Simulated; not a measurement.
# Co4Sb4S4, a composed functional: a self-consistent calculation at fixed positions

Program: an electronic-structure code (development build), plane waves with its own PAW datasets. The cell is strained, with displaced atoms. It was generated, and needn't be a real material.

## Input

Lengths are in Å, energies in eV and positions fractional. Keys for the starting density, mixing and convergence are left out.

```yaml
crystal:
  lattice:
    - [4.903894, -0.001435, -0.004128]
    - [-0.001723, 5.887165, -0.003174]
    - [-0.006112, -0.003914, 7.290091]
  atoms:
    - { symbol: Co, position: [0.307813, 0.00533, 0.00308] }
    - { symbol: Co, position: [0.267833, 0.019449, 0.494256] }
    - { symbol: Co, position: [0.751832, 0.51301, 0.284069] }
    - { symbol: Co, position: [0.691906, 0.511225, 0.742936] }
    - { symbol: Sb, position: [0.022637, 0.402491, 0.023336] }
    - { symbol: Sb, position: [0.06457, 0.388189, 0.526202] }
    - { symbol: Sb, position: [0.988436, 0.859633, 0.231373] }
    - { symbol: Sb, position: [0.95478, 0.886877, 0.746722] }
    - { symbol: S, position: [0.502837, 0.648107, 0.000141] }
    - { symbol: S, position: [0.456576, 0.614382, 0.489754] }
    - { symbol: S, position: [0.552494, 0.109057, 0.244697] }
    - { symbol: S, position: [0.550291, 0.109957, 0.773541] }
kpoints:
  mp_grid: { grid: [4, 3, 3], shift: [0.0, 0.5, 0.5] }
magnetization:
  spin_polarized: false
scf:
  occupations: { method: gaussian, width: 0.028 }
  lower_state_search: "off"
hamiltonian:
  pseudopotentials: { kind: paw }
  xc: { exchange: { rpbe: 0.21, pbe: 0.79 }, correlation: pbe }
basis:
  ecutwfc: 420
```

## Result

- Free energy: -50067.0126 eV per cell, -4172.2510 eV per atom (its zero depends on the PAW datasets)
- Energy extrapolated to zero smearing: -50067.0115 eV per cell
- Valence electrons: 152
- k-points at the start of the run: 19
- Spin: not polarised

Electrons near each atom are the smooth valence density's integral over a sphere (radii in Å: Co 1.39, Sb 1.40, S 1.32). The spheres may overlap, only waves up to 11 Å⁻¹ are summed, and the values aren't ionic charges.

| Atom | Electrons |
|---|---|
| Co 1 | 17.24 |
| Co 2 | 16.90 |
| Co 3 | 17.19 |
| Co 4 | 17.00 |
| Sb 5 | 13.11 |
| Sb 6 | 13.35 |
| Sb 7 | 13.28 |
| Sb 8 | 13.23 |
| S 9 | 5.39 |
| S 10 | 5.58 |
| S 11 | 5.39 |
| S 12 | 5.52 |

Long-wave Fourier components of the smooth valence density, as its integral over the cell times exp(-iG·r), in electrons:

| h k l | d, Å | Re | Im |
|---|---|---|---|
| 0 0 1 | 7.290 | -1.87 | -0.62 |
| 0 1 0 | 5.887 | -1.46 | 3.42 |
| 1 0 0 | 4.904 | 17.0 | -0.42 |
| 0 1 -1 | 4.583 | 3.35 | 2.42 |
| 0 1 1 | 4.578 | 6.93 | 3.22 |
| 1 0 -1 | 4.072 | -0.42 | 6.36 |
| 1 0 1 | 4.066 | -4.25 | -3.94 |
| 1 -1 0 | 3.769 | 4.48 | -46.0 |
| 1 1 0 | 3.767 | -12.0 | -42.7 |
| 0 0 2 | 3.645 | 0.68 | -2.80 |
| 1 1 -1 | 3.349 | -0.65 | -2.00 |
| 1 -1 -1 | 3.349 | -2.50 | -6.16 |
| 1 -1 1 | 3.347 | -12.1 | 8.21 |
| 1 1 1 | 3.344 | -3.47 | 7.18 |

This state isn't known to be the ground state.
